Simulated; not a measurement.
# Ga4Ru2, r2SCAN: a self-consistent calculation at fixed positions

Program: an electronic-structure code (development build), plane waves with its own PAW datasets. The cell is a known structure type with other elements put in, at an estimated volume. It was generated, and needn't be a real material.

## Input

Lengths are in Å, energies in eV and positions fractional. Keys for the starting density, mixing and convergence are left out.

```yaml
crystal:
  lattice:
    - [-2.87118, 2.87118, 2.558401]
    - [2.87118, -2.87118, 2.558401]
    - [2.87118, 2.87118, -2.558401]
  atoms:
    - { symbol: Ga, position: [0.665, 0.165, 0.83] }
    - { symbol: Ga, position: [0.165, 0.335, 0.5] }
    - { symbol: Ga, position: [0.335, 0.835, 0.17] }
    - { symbol: Ga, position: [0.835, 0.665, 0.5] }
    - { symbol: Ru, position: [0.25, 0.25, 0.0] }
    - { symbol: Ru, position: [0.75, 0.75, 0.0] }
kpoints:
  mp_grid: { grid: [5, 5, 5], shift: [0.5, 0.5, 0.5] }
magnetization:
  spin_polarized: false
scf:
  occupations: { method: methfessel_paxton, width: 0.045 }
  lower_state_search: "off"
hamiltonian:
  pseudopotentials: { kind: paw }
  xc: r2scan
basis:
  ecutwfc: 500
```

## Result

- Free energy: -26942.6201 eV per cell, -4490.4367 eV per atom (its zero depends on the PAW datasets)
- Energy extrapolated to zero smearing: -26942.6195 eV per cell
- Valence electrons: 84
- k-points at the start of the run: 18
- Spin: not polarised

Electrons near each atom are the smooth valence density's integral over a sphere (radii in Å: Ga 1.40, Ru 1.40). The spheres may overlap, only waves up to 11 Å⁻¹ are summed, and the values aren't ionic charges.

| Atom | Electrons |
|---|---|
| Ga 1 | 12.46 |
| Ga 2 | 12.46 |
| Ga 3 | 12.46 |
| Ga 4 | 12.46 |
| Ru 5 | 15.78 |
| Ru 6 | 15.78 |

Long-wave Fourier components of the smooth valence density, as the integral over the cell of the density times exp(-iG·r), in electrons:

| h k l | d, Å | Re | Im |
|---|---|---|---|
| 0 0 1 | 4.061 | 13.3 | 0.00 |
| 1 -1 0 | 4.061 | 13.3 | 0.00 |
| 1 -1 1 | 2.871 | 1.53 | 0.00 |
| 1 -1 -1 | 2.871 | 1.53 | 0.00 |
| 1 1 -1 | 2.558 | 16.6 | 0.00 |
| 1 0 -2 | 2.295 | 23.2 | 0.00 |
| 2 -1 0 | 2.295 | 23.2 | 0.00 |
| 2 -1 -1 | 2.295 | -23.2 | 0.00 |
| 0 1 1 | 2.295 | 23.2 | 0.00 |
| 0 1 -2 | 2.295 | -23.2 | 0.00 |
| 1 0 1 | 2.295 | -23.2 | 0.00 |
| 1 -2 0 | 2.295 | -23.2 | 0.00 |
| 1 -2 1 | 2.295 | 23.2 | 0.00 |
| 0 2 -1 | 2.165 | -20.7 | 0.00 |

This state isn't known to be the ground state.
